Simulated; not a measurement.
# Pd2Cu2Se10Na2, PBE: a self-consistent calculation at fixed positions

Program: an electronic-structure code (development build), plane waves with its own PAW datasets. The cell is a known structure type with other elements put in, at an estimated volume. It was generated, and needn't be a real material.

## Input

Lengths are in Å, energies in eV and positions fractional. Keys for the starting density, mixing and convergence are left out.

```yaml
crystal:
  lattice:
    - [5.942478, 0.0, 0.0]
    - [0.0, 7.028468, 0.0]
    - [-1.842352, 0.0, 8.372532]
  atoms:
    - { symbol: Pd, position: [0.5, 0.0, 0.5] }
    - { symbol: Pd, position: [0.5, 0.5, 0.5] }
    - { symbol: Cu, position: [0.1188, 0.25, 0.6075] }
    - { symbol: Cu, position: [0.8812, 0.75, 0.3925] }
    - { symbol: Se, position: [0.72847, 0.25, 0.63669] }
    - { symbol: Se, position: [0.27153, 0.75, 0.36331] }
    - { symbol: Se, position: [0.7201, 0.25, 0.89906] }
    - { symbol: Se, position: [0.2799, 0.75, 0.10094] }
    - { symbol: Se, position: [0.0389, 0.75, 0.66621] }
    - { symbol: Se, position: [0.9611, 0.25, 0.33379] }
    - { symbol: Se, position: [0.31551, 0.98614, 0.71983] }
    - { symbol: Se, position: [0.68449, 0.48614, 0.28017] }
    - { symbol: Se, position: [0.68449, 0.01386, 0.28017] }
    - { symbol: Se, position: [0.31551, 0.51386, 0.71983] }
    - { symbol: Na, position: [0.2612, 0.25, 0.0455] }
    - { symbol: Na, position: [0.7388, 0.75, 0.9545] }
kpoints:
  mp_grid: { grid: [3, 3, 2], shift: [0.0, 0.5, 0.0] }
magnetization:
  spin_polarized: false
scf:
  occupations: { method: fermi_dirac }
  lower_state_search: "off"
hamiltonian:
  pseudopotentials: { kind: paw }
  xc: pbe
total_charge: 1
basis:
  ecutwfc: 420
```

## Result

- Free energy: -84872.9439 eV per cell, -5304.5590 eV per atom (its zero depends on the PAW datasets)
- Energy extrapolated to zero smearing: -84872.8317 eV per cell
- Valence electrons: 251
- k-points at the start of the run: 8
- Spin: not polarised

Electrons near each atom are the smooth valence density's integral over a sphere (radii in Å: Pd 1.40, Cu 1.40, Se 1.40, Na 1.40). The spheres may overlap, only waves up to 11 Å⁻¹ are summed, and the values aren't ionic charges.

| Atom | Electrons |
|---|---|
| Pd 1 | 17.60 |
| Pd 2 | 17.60 |
| Cu 3 | 18.89 |
| Cu 4 | 18.89 |
| Se 5 | 15.36 |
| Se 6 | 15.36 |
| Se 7 | 15.00 |
| Se 8 | 15.00 |
| Se 9 | 15.17 |
| Se 10 | 15.17 |
| Se 11 | 15.22 |
| Se 12 | 15.22 |
| Se 13 | 15.22 |
| Se 14 | 15.22 |
| Na 15 | 8.12 |
| Na 16 | 8.12 |

Long-wave Fourier components of the smooth valence density, as its integral over the cell times exp(-iG·r), in electrons:

| h k l | d, Å | Re | Im |
|---|---|---|---|
| 0 0 1 | 8.373 | -67.8 | 0.00 |
| 1 0 0 | 5.804 | -11.5 | 0.00 |
| 0 1 1 | 5.383 | 26.0 | 0.00 |
| 0 1 -1 | 5.383 | -26.0 | 0.00 |
| 1 0 -1 | 5.337 | -30.0 | 0.00 |
| 1 1 0 | 4.475 | 24.8 | 0.00 |
| 1 -1 0 | 4.475 | -24.8 | 0.00 |
| 1 0 1 | 4.352 | 25.9 | 0.00 |
| 1 1 -1 | 4.250 | 13.1 | 0.00 |
| 1 -1 -1 | 4.250 | -13.1 | 0.00 |
| 0 0 2 | 4.186 | -8.26 | 0.00 |
| 1 0 -2 | 3.805 | 32.6 | 0.00 |
| 1 1 1 | 3.700 | -5.89 | 0.00 |
| 1 -1 1 | 3.700 | 5.89 | 0.00 |

This state isn't known to be the ground state.
